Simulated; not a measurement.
# LaRbP2, HSE06: a self-consistent calculation at fixed positions

Program: an electronic-structure code (development build), plane waves with its own PAW datasets. The cell is a known structure type with other elements put in, at an estimated volume. It was generated, and needn't be a real material.

## Input

Lengths are in Å, energies in eV and positions fractional. Keys for the starting density, mixing and convergence are left out.

```yaml
crystal:
  lattice:
    - [4.048792, 0.0, 0.0]
    - [-2.024396, 3.506358, 0.0]
    - [0.0, -2.337568, 7.089089]
  atoms:
    - { symbol: La, position: [0.5, 0.0, 0.5] }
    - { symbol: Rb, position: [0.0, 0.0, 0.0] }
    - { symbol: P, position: [0.22, 0.44, 0.66] }
    - { symbol: P, position: [0.78, 0.56, 0.34] }
kpoints:
  mp_grid: { grid: [3, 3, 2], shift: [0, 0, 0] }
magnetization:
  spin_polarized: false
scf:
  occupations: { method: fermi_dirac }
hamiltonian:
  pseudopotentials: { kind: paw }
  xc: hse06
basis:
  ecutwfc: 420
```

## Result

The hybrid ran on the mesh above. Its free energy and density were then corrected to a 5×5×3 mesh, by adding the change that a PBE run showed between the two meshes.

- Free energy: -11036.3784 eV per cell, -2759.0946 eV per atom (its zero depends on the PAW datasets)
- Valence electrons: 30
- k-points at the start of the run: 8
- Spin: not polarised

Electrons near each atom are the smooth valence density's integral over a sphere (radii in Å: La 1.40, Rb 1.40, P 1.39). The spheres may overlap, only waves up to 11 Å⁻¹ are summed, and the values aren't ionic charges.

| Atom | Electrons |
|---|---|
| La 1 | 8.70 |
| Rb 2 | 7.50 |
| P 3 | 4.66 |
| P 4 | 4.66 |

Long-wave Fourier components of the smooth valence density, as its integral over the cell times exp(-iG·r), in electrons:

| h k l | d, Å | Re | Im |
|---|---|---|---|
| 0 0 1 | 7.089 | -6.04 | 0.00 |
| 0 0 2 | 3.545 | 8.05 | 0.00 |
| 1 0 0 | 3.460 | 0.86 | 0.00 |
| 1 -1 0 | 3.460 | 0.86 | 0.00 |
| 0 1 -1 | 3.460 | 0.86 | 0.00 |
| 0 1 0 | 3.330 | 5.33 | 0.00 |
| 1 0 -1 | 3.330 | 5.33 | 0.00 |
| 1 -1 1 | 3.330 | 5.33 | 0.00 |
| 0 1 -2 | 2.927 | 10.4 | 0.00 |
| 1 0 1 | 2.927 | 10.4 | 0.00 |
| 1 -1 -1 | 2.927 | 10.4 | 0.00 |
| 0 1 1 | 2.706 | 2.49 | 0.00 |
| 1 0 -2 | 2.706 | 2.49 | 0.00 |
| 1 -1 2 | 2.706 | 2.49 | 0.00 |

This state isn't known to be the ground state.
